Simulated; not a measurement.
# B2Os3Lu, r2SCAN: a self-consistent calculation at fixed positions

Program: an electronic-structure code (development build), plane waves with its own PAW datasets. The cell matches entry 1510750 of the Crystallography Open Database, at 0.992 times its volume per atom.

## Input

Lengths are in Å, energies in eV and positions fractional. Keys for the starting density, mixing and convergence are left out.

```yaml
crystal:
  lattice:
    - [5.440842, 0.0, 0.0]
    - [-2.720421, 4.711909, 0.0]
    - [0.0, 0.0, 3.056048]
  atoms:
    - { symbol: B, position: [0.3333, 0.6667, 0.0] }
    - { symbol: B, position: [0.6666, 0.3333, 0.0] }
    - { symbol: Os, position: [0.5, 0.0, 0.5] }
    - { symbol: Os, position: [0.5, 0.5, 0.5] }
    - { symbol: Os, position: [0.0, 0.5, 0.5] }
    - { symbol: Lu, position: [0.0, 0.0, 0.0] }
kpoints:
  mp_grid: { grid: [4, 4, 6], shift: [0.0, 0.0, 0.5] }
magnetization:
  spin_polarized: false
scf:
  occupations: { method: fermi_dirac }
  lower_state_search: "off"
hamiltonian:
  pseudopotentials: { kind: paw }
  xc: r2scan
basis:
  ecutwfc: 500
```

## Result

- Free energy: -49251.9132 eV per cell, -8208.6522 eV per atom (its zero depends on the PAW datasets)
- Energy extrapolated to zero smearing: -49251.8539 eV per cell
- Valence electrons: 79
- k-points at the start of the run: 21
- Spin: not polarised

Electrons near each atom are the smooth valence density's integral over a sphere (radii in Å: B 1.15, Os 1.40, Lu 1.40). The spheres may overlap, only waves up to 11 Å⁻¹ are summed, and the values aren't ionic charges.

| Atom | Electrons |
|---|---|
| B 1 | 3.35 |
| B 2 | 3.35 |
| Os 3 | 15.29 |
| Os 4 | 15.29 |
| Os 5 | 15.29 |
| Lu 6 | 22.94 |

Long-wave Fourier components of the smooth valence density, as its integral over the cell times exp(-iG·r), in electrons:

| h k l | d, Å | Re | Im |
|---|---|---|---|
| 0 1 0 | 4.712 | 6.25 | 0.00 |
| 1 0 0 | 4.712 | 6.25 | 0.00 |
| 1 -1 0 | 4.712 | 6.25 | 0.00 |
| 0 0 1 | 3.056 | -7.57 | 0.00 |
| 1 1 0 | 2.720 | 10.1 | 0.00 |
| 1 -2 0 | 2.720 | 10.1 | 0.00 |
| 2 -1 0 | 2.720 | 10.1 | 0.00 |
| 0 1 1 | 2.564 | 22.0 | 0.00 |
| 0 1 -1 | 2.564 | 22.0 | 0.00 |
| 1 0 1 | 2.564 | 22.0 | 0.00 |
| 1 0 -1 | 2.564 | 22.0 | 0.00 |
| 1 -1 1 | 2.564 | 22.0 | 0.00 |
| 1 -1 -1 | 2.564 | 22.0 | 0.00 |
| 0 2 0 | 2.356 | 33.8 | 0.00 |

This state isn't known to be the ground state.
